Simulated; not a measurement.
# Zn4S6Tl2, r2SCAN: a self-consistent calculation at fixed positions

Program: an electronic-structure code (development build), plane waves with its own PAW datasets. The cell is a known structure type with other elements put in, at an estimated volume, with no exact symmetry. It was generated, and needn't be a real material.

## Input

Lengths are in Å, energies in eV and positions fractional. Keys for the starting density, mixing and convergence are left out.

```yaml
crystal:
  lattice:
    - [5.75267087, 3.47362645, 0.02174051]
    - [5.76252798, -3.49004537, -0.01200463]
    - [-0.00523811, -0.03024114, -6.227618]
  atoms:
    - { symbol: Zn, position: [0.996168, 0.315675, 0.040468] }
    - { symbol: Zn, position: [0.003243, 0.693216, 0.525223] }
    - { symbol: Zn, position: [0.689112, 0.003611, 0.022991] }
    - { symbol: Zn, position: [0.290224, 0.001161, 0.523504] }
    - { symbol: S, position: [0.320697, 0.658411, 0.707471] }
    - { symbol: S, position: [0.68618, 0.299036, 0.176605] }
    - { symbol: S, position: [0.958198, 0.32789, 0.587636] }
    - { symbol: S, position: [0.066627, 0.659216, 0.101632] }
    - { symbol: S, position: [0.650395, 0.050935, 0.576963] }
    - { symbol: S, position: [0.350507, 0.953272, 0.120908] }
    - { symbol: Tl, position: [0.405522, 0.603284, 0.057566] }
    - { symbol: Tl, position: [0.606734, 0.402894, 0.54694] }
kpoints:
  mp_grid: { grid: [3, 3, 3], shift: [0.0, 0.5, 0.0] }
magnetization:
  spin_polarized: false
scf:
  occupations: { method: fermi_dirac }
  lower_state_search: "off"
hamiltonian:
  pseudopotentials: { kind: paw }
  xc: r2scan
basis:
  ecutwfc: 500
```

## Result

- Free energy: -41649.8880 eV per cell, -3470.8240 eV per atom (its zero depends on the PAW datasets)
- Energy extrapolated to zero smearing: -41649.7909 eV per cell
- Valence electrons: 110
- k-points at the start of the run: 14
- Spin: not polarised

Electrons near each atom are the smooth valence density's integral over a sphere (radii in Å: Zn 1.40, S 1.32, Tl 1.40). The spheres may overlap, only waves up to 11 Å⁻¹ are summed, and the values aren't ionic charges.

| Atom | Electrons |
|---|---|
| Zn 1 | 11.07 |
| Zn 2 | 11.08 |
| Zn 3 | 11.17 |
| Zn 4 | 11.11 |
| S 5 | 5.89 |
| S 6 | 5.84 |
| S 7 | 5.56 |
| S 8 | 5.60 |
| S 9 | 5.47 |
| S 10 | 5.51 |
| Tl 11 | 12.23 |
| Tl 12 | 12.08 |

Long-wave Fourier components of the smooth valence density, as its integral over the cell times exp(-iG·r), in electrons:

| h k l | d, Å | Re | Im |
|---|---|---|---|
| 0 0 1 | 6.227 | -0.61 | -2.80 |
| 0 1 0 | 5.966 | -3.63 | -0.66 |
| 1 0 0 | 5.951 | -3.04 | -0.33 |
| 1 1 0 | 5.758 | 11.7 | -0.14 |
| 0 1 1 | 4.324 | -2.34 | -3.17 |
| 1 0 -1 | 4.322 | -2.67 | 3.61 |
| 0 1 -1 | 4.292 | 0.85 | -1.82 |
| 1 0 1 | 4.283 | -1.00 | 3.60 |
| 1 1 -1 | 4.231 | 0.80 | 0.53 |
| 1 1 1 | 4.224 | -1.59 | 1.46 |
| 1 -1 0 | 3.482 | -22.7 | 0.49 |
| 1 2 0 | 3.366 | -38.3 | 0.82 |
| 2 1 0 | 3.357 | -37.7 | -0.54 |
| 0 0 2 | 3.114 | 43.0 | -34.5 |

This state isn't known to be the ground state.
